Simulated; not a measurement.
# Fe4Sb4S4, a composed functional: a self-consistent calculation at fixed positions

Program: an electronic-structure code (development build), plane waves with its own PAW datasets. The cell is strained, with displaced atoms. It was generated, and needn't be a real material.

## Input

Lengths are in Å, energies in eV and positions fractional. Keys for the starting density, mixing and convergence are left out.

```yaml
crystal:
  lattice:
    - [6.312688, 0.098354, 0.125475]
    - [0.096884, 5.79167, -0.094894]
    - [2.49428, -0.052187, 5.621983]
  atoms:
    - { symbol: Fe, position: [0.702719, 0.010201, 0.296888] }
    - { symbol: Fe, position: [0.321556, 0.481613, 0.173997] }
    - { symbol: Fe, position: [0.282413, 0.012893, 0.722755] }
    - { symbol: Fe, position: [0.670282, 0.484068, 0.798036] }
    - { symbol: Sb, position: [0.197477, 0.138916, 0.124862] }
    - { symbol: Sb, position: [0.820687, 0.637656, 0.415664] }
    - { symbol: Sb, position: [0.840905, 0.884774, 0.85732] }
    - { symbol: Sb, position: [0.131689, 0.347345, 0.625747] }
    - { symbol: S, position: [0.668604, 0.141228, 0.654386] }
    - { symbol: S, position: [0.307906, 0.650471, 0.841118] }
    - { symbol: S, position: [0.32925, 0.881556, 0.349488] }
    - { symbol: S, position: [0.64441, 0.343957, 0.171743] }
kpoints:
  mp_grid: { grid: [3, 3, 3], shift: [0.5, 0.5, 0.5] }
magnetization:
  spin_polarized: false
scf:
  occupations: { method: fermi_dirac }
  lower_state_search: "off"
hamiltonian:
  pseudopotentials: { kind: paw }
  xc:
    exchange: { pbe: { weight: 1.0, kappa: 1.025, mu: 0.1883 } }
    correlation: pbesol
basis:
  ecutwfc: 420
```

## Result

- Free energy: -47379.2669 eV per cell, -3948.2722 eV per atom (its zero depends on the PAW datasets)
- Energy extrapolated to zero smearing: -47379.1919 eV per cell
- Valence electrons: 148
- k-points at the start of the run: 14
- Spin: not polarised

Electrons near each atom are the smooth valence density's integral over a sphere (radii in Å: Fe 1.40, Sb 1.40, S 1.32). The spheres may overlap, only waves up to 11 Å⁻¹ are summed, and the values aren't ionic charges.

| Atom | Electrons |
|---|---|
| Fe 1 | 16.20 |
| Fe 2 | 16.36 |
| Fe 3 | 16.34 |
| Fe 4 | 16.32 |
| Sb 5 | 13.44 |
| Sb 6 | 13.22 |
| Sb 7 | 13.21 |
| Sb 8 | 13.23 |
| S 9 | 5.60 |
| S 10 | 5.44 |
| S 11 | 5.45 |
| S 12 | 5.55 |

Long-wave Fourier components of the smooth valence density, as its integral over the cell times exp(-iG·r), in electrons:

| h k l | d, Å | Re | Im |
|---|---|---|---|
| 0 1 0 | 5.787 | 3.24 | -7.84 |
| 1 0 0 | 5.715 | -4.75 | -0.64 |
| 0 0 1 | 5.569 | 0.73 | 4.70 |
| 1 0 1 | 5.256 | -6.75 | -2.51 |
| 1 1 0 | 4.157 | -14.0 | 0.04 |
| 0 1 -1 | 4.081 | 1.13 | -2.36 |
| 1 -1 0 | 3.982 | 22.8 | -3.03 |
| 0 1 1 | 3.947 | -2.25 | -2.87 |
| 1 1 1 | 3.907 | 43.8 | 8.18 |
| 1 -1 1 | 3.875 | 38.1 | 1.72 |
| 1 0 -1 | 3.342 | -4.95 | -12.7 |
| 2 0 1 | 3.141 | 3.99 | 6.12 |
| 1 0 2 | 3.067 | -29.9 | 0.72 |
| 1 1 -1 | 2.953 | -7.53 | 1.62 |

This state isn't known to be the ground state.
